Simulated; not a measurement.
# Eu4Sb4Mg4, PBE: a self-consistent calculation at fixed positions

Program: an electronic-structure code (development build), plane waves with its own PAW datasets. The cell is a known structure type with other elements put in, then strained and with its atoms displaced. It was generated, and needn't be a real material.

## Input

Lengths are in Å, energies in eV and positions fractional. Keys for the starting density, mixing and convergence are left out.

```yaml
crystal:
  lattice:
    - [8.501209, 0.01158, 0.121071]
    - [0.006949, 4.985952, 0.036047]
    - [0.131037, 0.065014, 8.944509]
  atoms:
    - { symbol: Eu, position: [0.010975, 0.24767, 0.691703] }
    - { symbol: Eu, position: [0.484991, 0.736342, 0.178806] }
    - { symbol: Eu, position: [0.525066, 0.245622, 0.802748] }
    - { symbol: Eu, position: [0.002118, 0.764839, 0.30699] }
    - { symbol: Sb, position: [0.272911, 0.238392, 0.394231] }
    - { symbol: Sb, position: [0.229025, 0.750572, 0.887786] }
    - { symbol: Sb, position: [0.784204, 0.24569, 0.10743] }
    - { symbol: Sb, position: [0.723419, 0.754972, 0.6108] }
    - { symbol: Mg, position: [0.138597, 0.239801, 0.069933] }
    - { symbol: Mg, position: [0.340078, 0.756371, 0.563109] }
    - { symbol: Mg, position: [0.653863, 0.248356, 0.437734] }
    - { symbol: Mg, position: [0.837136, 0.753925, 0.925875] }
kpoints:
  mp_grid: { grid: [2, 4, 2], shift: [0.0, 0.5, 0.0] }
magnetization:
  spin_polarized: false
scf:
  occupations: { method: fermi_dirac }
  lower_state_search: "off"
hamiltonian:
  pseudopotentials: { kind: paw }
  xc: pbe
basis:
  ecutwfc: 420
```

## Result

- Free energy: -68678.5990 eV per cell, -5723.2166 eV per atom (its zero depends on the PAW datasets)
- Energy extrapolated to zero smearing: -68676.7013 eV per cell
- Valence electrons: 168
- k-points at the start of the run: 8
- Spin: not polarised

Electrons near each atom are the smooth valence density's integral over a sphere (radii in Å: Eu 1.40, Sb 1.40, Mg 1.40). The spheres may overlap, only waves up to 11 Å⁻¹ are summed, and the values aren't ionic charges.

| Atom | Electrons |
|---|---|
| Eu 1 | 14.68 |
| Eu 2 | 14.68 |
| Eu 3 | 14.69 |
| Eu 4 | 14.69 |
| Sb 5 | 13.10 |
| Sb 6 | 13.08 |
| Sb 7 | 13.10 |
| Sb 8 | 13.10 |
| Mg 9 | 8.83 |
| Mg 10 | 8.82 |
| Mg 11 | 8.81 |
| Mg 12 | 8.83 |

Long-wave Fourier components of the smooth valence density, as its integral over the cell times exp(-iG·r), in electrons:

| h k l | d, Å | Re | Im |
|---|---|---|---|
| 0 0 1 | 8.941 | 0.14 | 1.60 |
| 1 0 0 | 8.498 | 1.29 | 0.09 |
| 1 0 1 | 6.251 | 0.89 | 0.02 |
| 1 0 -1 | 6.073 | 7.14 | 3.50 |
| 0 1 0 | 4.986 | 3.51 | -0.04 |
| 0 0 2 | 4.471 | -5.88 | -2.04 |
| 0 1 1 | 4.381 | 2.76 | 1.27 |
| 0 1 -1 | 4.328 | -5.09 | 1.50 |
| 1 1 0 | 4.305 | 4.97 | -2.54 |
| 1 -1 0 | 4.296 | -0.59 | 1.49 |
| 2 0 0 | 4.249 | -5.77 | -3.34 |
| 1 0 2 | 4.004 | 18.6 | 0.50 |
| 1 1 1 | 3.920 | 10.3 | -4.96 |
| 1 0 -2 | 3.910 | -21.3 | -0.52 |

This state isn't known to be the ground state.
